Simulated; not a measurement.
# Te2Yb2, r2SCAN: a self-consistent calculation at fixed positions

Program: an electronic-structure code (development build), plane waves with its own PAW datasets. The cell matches entry 1540129 of the Crystallography Open Database, at 1.043 times its volume per atom.

## Input

Lengths are in Å, energies in eV and positions fractional. Keys for the starting density, mixing and convergence are left out.

```yaml
crystal:
  lattice:
    - [0.0, 3.22777085, 3.22777085]
    - [6.4555417, 0.0, 6.4555417]
    - [3.22777085, 3.22777085, 0.0]
  atoms:
    - { symbol: Te, position: [0.0, 0.0, 0.0] }
    - { symbol: Te, position: [0.0, 0.5, 0.0] }
    - { symbol: Yb, position: [0.5, 0.25, 0.5] }
    - { symbol: Yb, position: [0.5, 0.75, 0.5] }
kpoints:
  mp_grid: { grid: [5, 3, 5], shift: [0.0, 0.0, 0.0] }
magnetization:
  spin_polarized: true
scf:
  occupations: { method: fermi_dirac, width: 0.0382 }
hamiltonian:
  pseudopotentials: { kind: paw }
  xc: r2scan
basis:
  ecutwfc: 500
```

## Result

- Free energy: -41608.5123 eV per cell, -10402.1281 eV per atom (its zero depends on the PAW datasets)
- Energy extrapolated to zero smearing: -41608.5072 eV per cell
- Valence electrons: 80
- k-points at the start of the run: 24
- Spin: collinear, with every site's spin moment under 0.01 μB

Electrons near each atom are the smooth valence density's integral over a sphere (radii in Å: Te 1.40, Yb 1.40). The spheres may overlap, only waves up to 11 Å⁻¹ are summed, and the values aren't ionic charges.

| Atom | Electrons |
|---|---|
| Te 1 | 14.25 |
| Te 2 | 14.25 |
| Yb 3 | 21.97 |
| Yb 4 | 21.97 |

Long-wave Fourier components of the smooth valence density, as its integral over the cell times exp(-iG·r), in electrons:

| h k l | d, Å | Re | Im |
|---|---|---|---|
| 0 0 1 | 3.727 | -14.4 | 0.00 |
| 0 2 0 | 3.727 | -14.4 | 0.00 |
| 1 0 0 | 3.727 | -14.4 | 0.00 |
| 1 2 1 | 3.727 | -14.4 | 0.00 |
| 0 2 1 | 3.228 | 54.4 | 0.00 |
| 1 0 1 | 3.228 | 54.4 | 0.00 |
| 1 2 0 | 3.228 | 54.4 | 0.00 |
| 0 2 -1 | 2.282 | 41.3 | 0.00 |
| 1 0 -1 | 2.282 | 41.3 | 0.00 |
| 1 2 2 | 2.282 | 41.3 | 0.00 |
| 1 -2 0 | 2.282 | 41.3 | 0.00 |
| 1 4 1 | 2.282 | 41.3 | 0.00 |
| 2 2 1 | 2.282 | 41.3 | 0.00 |
| 0 2 2 | 1.946 | -12.0 | 0.00 |

This state isn't known to be the ground state.
